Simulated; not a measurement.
# Sr4Rh4Sb4, PBE with spin-orbit coupling: a self-consistent calculation at fixed positions

Program: an electronic-structure code (development build), plane waves with its own PAW datasets. The cell is a known structure type with other elements put in, then strained and with its atoms displaced. It was generated, and needn't be a real material.

## Input

Lengths are in Å, energies in eV and positions fractional. Keys for the starting density, mixing and convergence are left out.

```yaml
crystal:
  lattice:
    - [7.863704, 0.007889, -0.046587]
    - [0.004913, 4.743237, 0.167068]
    - [-0.049363, 0.284272, 7.580803]
  atoms:
    - { symbol: Sr, position: [0.03166, 0.222427, 0.700684] }
    - { symbol: Sr, position: [0.480499, 0.767787, 0.191451] }
    - { symbol: Sr, position: [0.518837, 0.252792, 0.798334] }
    - { symbol: Sr, position: [0.979472, 0.764665, 0.274718] }
    - { symbol: Rh, position: [0.296797, 0.228388, 0.426209] }
    - { symbol: Rh, position: [0.21915, 0.747639, 0.911261] }
    - { symbol: Rh, position: [0.780457, 0.254725, 0.091849] }
    - { symbol: Rh, position: [0.710323, 0.753428, 0.584632] }
    - { symbol: Sb, position: [0.191444, 0.235785, 0.096048] }
    - { symbol: Sb, position: [0.32773, 0.757445, 0.566331] }
    - { symbol: Sb, position: [0.679887, 0.250358, 0.406464] }
    - { symbol: Sb, position: [0.822991, 0.728842, 0.922832] }
kpoints:
  mp_grid: { grid: [3, 4, 3], shift: [0.0, 0.0, 0.5] }
magnetization:
  noncollinear: true
  spin_orbit: true
scf:
  occupations: { method: fermi_dirac, width: 0.1113 }
hamiltonian:
  pseudopotentials: { kind: paw_fr }
  xc: pbe
basis:
  ecutwfc: 420
```

## Result

- Free energy: -65752.8801 eV per cell, -5479.4067 eV per atom (its zero depends on the PAW datasets)
- Energy extrapolated to zero smearing: -65752.7324 eV per cell
- Valence electrons: 168
- k-points at the start of the run: 19
- Spin: spinor wavefunctions, with every site's spin moment under 0.01 μB

Electrons near each atom are the smooth valence density's integral over a sphere (radii in Å: Sr 1.40, Rh 1.40, Sb 1.40). The spheres may overlap, only waves up to 11 Å⁻¹ are summed, and the values aren't ionic charges.

| Atom | Electrons |
|---|---|
| Sr 1 | 8.12 |
| Sr 2 | 8.17 |
| Sr 3 | 8.14 |
| Sr 4 | 8.17 |
| Rh 5 | 16.39 |
| Rh 6 | 16.22 |
| Rh 7 | 16.35 |
| Rh 8 | 16.21 |
| Sb 9 | 13.25 |
| Sb 10 | 13.32 |
| Sb 11 | 13.26 |
| Sb 12 | 13.28 |

Long-wave Fourier components of the smooth valence density, as its integral over the cell times exp(-iG·r), in electrons:

| h k l | d, Å | Re | Im |
|---|---|---|---|
| 1 0 0 | 7.863 | -3.84 | -0.65 |
| 0 0 1 | 7.566 | 0.12 | -2.86 |
| 1 0 -1 | 5.486 | 20.2 | 1.27 |
| 1 0 1 | 5.418 | 23.3 | 1.51 |
| 0 1 0 | 4.734 | 4.12 | 0.13 |
| 0 1 1 | 4.151 | -28.3 | -0.37 |
| 1 1 0 | 4.060 | -0.41 | -3.39 |
| 1 -1 0 | 4.051 | 0.14 | -5.75 |
| 2 0 0 | 3.932 | -50.3 | 2.12 |
| 0 1 -1 | 3.888 | 20.9 | 3.25 |
| 0 0 2 | 3.783 | 25.5 | -2.65 |
| 1 -1 -1 | 3.678 | -8.93 | -4.46 |
| 1 1 1 | 3.664 | 10.3 | 0.46 |
| 2 0 -1 | 3.507 | -2.16 | -1.88 |

This state isn't known to be the ground state.
